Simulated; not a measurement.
# Na2Sb2Be2, PBE: a self-consistent calculation at fixed positions

Program: an electronic-structure code (development build), plane waves with its own PAW datasets. The cell is a crystal's, with a point defect. It was generated, and needn't be a real material.

## Input

Lengths are in Å, energies in eV and positions fractional. Keys for the starting density, mixing and convergence are left out.

```yaml
crystal:
  lattice:
    - [4.065745, 0.104834, 0.025382]
    - [-1.942084, 3.51214, -0.020875]
    - [0.057085, -0.021252, 9.074483]
  atoms:
    - { symbol: Na, position: [0.332139, 0.661436, 0.245705] }
    - { symbol: Sb, position: [0.682144, 0.332563, 0.744652] }
    - { symbol: Be, position: [0.330264, 0.641205, 0.75323] }
    - { symbol: Be, position: [0.66995, 0.325009, 0.255394] }
    - { symbol: Sb, position: [0.976807, 0.969512, 0.011822] }
    - { symbol: Na, position: [0.016748, 0.986084, 0.496893] }
kpoints:
  mp_grid: { grid: [5, 5, 2], shift: [0.5, 0.5, 0.5] }
magnetization:
  spin_polarized: false
scf:
  occupations: { method: fermi_dirac }
  lower_state_search: "off"
hamiltonian:
  pseudopotentials: { kind: paw }
  xc: pbe
basis:
  ecutwfc: 420
```

## Result

- Free energy: -16123.7789 eV per cell, -2687.2965 eV per atom (its zero depends on the PAW datasets)
- Energy extrapolated to zero smearing: -16123.7191 eV per cell
- Valence electrons: 52
- k-points at the start of the run: 25
- Spin: not polarised

Electrons near each atom are the smooth valence density's integral over a sphere (radii in Å: Na 1.40, Sb 1.40, Be 1.31). The spheres may overlap, only waves up to 11 Å⁻¹ are summed, and the values aren't ionic charges.

| Atom | Electrons |
|---|---|
| Na 1 | 8.57 |
| Sb 2 | 13.29 |
| Be 3 | 1.93 |
| Be 4 | 1.43 |
| Sb 5 | 12.90 |
| Na 6 | 8.27 |

Long-wave Fourier components of the smooth valence density, as the integral over the cell of the density times exp(-iG·r), in electrons:

| h k l | d, Å | Re | Im |
|---|---|---|---|
| 0 0 1 | 9.074 | 5.13 | 4.20 |
| 0 0 2 | 4.537 | -2.49 | -2.54 |
| 1 0 0 | 3.609 | 8.56 | 3.86 |
| 0 1 0 | 3.561 | 7.29 | -0.37 |
| 1 -1 0 | 3.453 | 6.88 | -3.63 |
| 1 0 1 | 3.363 | -10.9 | 0.10 |
| 1 0 -1 | 3.343 | 16.2 | 3.05 |
| 0 1 -1 | 3.321 | -10.7 | 3.87 |
| 0 1 1 | 3.309 | 15.7 | -0.41 |
| 1 -1 1 | 3.241 | 15.2 | -1.64 |
| 1 -1 -1 | 3.213 | -9.69 | 4.35 |
| 0 0 3 | 3.025 | 2.52 | -4.81 |
| 1 0 2 | 2.836 | 22.1 | -2.03 |
| 1 0 -2 | 2.812 | 21.2 | -0.84 |

This state isn't known to be the ground state.
